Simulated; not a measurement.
# SnZrPd2, PBE: a self-consistent calculation at fixed positions

Program: an electronic-structure code (development build), plane waves with its own PAW datasets. The cell is a known structure type with other elements put in, then strained and with its atoms displaced. It was generated, and needn't be a real material.

## Input

Lengths are in Å, energies in eV and positions fractional. Keys for the starting density, mixing and convergence are left out.

```yaml
crystal:
  lattice:
    - [-0.035614, 3.23911, 3.223741]
    - [3.178531, -0.009371, 3.197498]
    - [3.181632, 3.215969, -0.012472]
  atoms:
    - { symbol: Sn, position: [0.482764, 0.504548, 0.504279] }
    - { symbol: Zr, position: [0.983782, 0.031565, 0.995463] }
    - { symbol: Pd, position: [0.227129, 0.253352, 0.255452] }
    - { symbol: Pd, position: [0.750303, 0.761322, 0.771558] }
kpoints:
  mp_grid: { grid: [5, 5, 5], shift: [0.5, 0.5, 0.5] }
magnetization:
  spin_polarized: false
scf:
  occupations: { method: cold, width: 0.023 }
  lower_state_search: "off"
hamiltonian:
  pseudopotentials: { kind: paw }
  xc: pbe
basis:
  ecutwfc: 420
```

## Result

- Free energy: -24156.2212 eV per cell, -6039.0553 eV per atom (its zero depends on the PAW datasets)
- Energy extrapolated to zero smearing: -24156.2210 eV per cell
- Valence electrons: 62
- k-points at the start of the run: 63
- Spin: not polarised

Electrons near each atom are the smooth valence density's integral over a sphere (radii in Å: Sn 1.40, Zr 1.40, Pd 1.40). The spheres may overlap, only waves up to 11 Å⁻¹ are summed, and the values aren't ionic charges.

| Atom | Electrons |
|---|---|
| Sn 1 | 12.50 |
| Zr 2 | 10.18 |
| Pd 3 | 17.58 |
| Pd 4 | 17.59 |

Long-wave Fourier components of the smooth valence density, as the integral over the cell of the density times exp(-iG·r), in electrons:

| h k l | d, Å | Re | Im |
|---|---|---|---|
| 1 0 0 | 3.746 | -0.27 | -0.15 |
| 0 0 1 | 3.710 | -0.90 | 0.36 |
| 0 1 0 | 3.705 | -1.72 | -1.21 |
| 1 1 1 | 3.691 | -6.23 | -0.76 |
| 1 0 1 | 3.232 | -9.50 | 1.91 |
| 1 1 0 | 3.217 | -9.53 | -0.55 |
| 0 1 1 | 3.198 | -9.40 | 1.64 |
| 2 1 1 | 2.285 | 27.4 | 1.31 |
| 1 -1 0 | 2.285 | 27.5 | 4.09 |
| 1 0 -1 | 2.281 | 27.6 | 3.87 |
| 0 1 -1 | 2.275 | 27.6 | -0.21 |
| 1 1 2 | 2.262 | 27.0 | -2.48 |
| 1 2 1 | 2.254 | 26.9 | -2.69 |
| 2 0 1 | 1.956 | -4.83 | -0.41 |

This state isn't known to be the ground state.
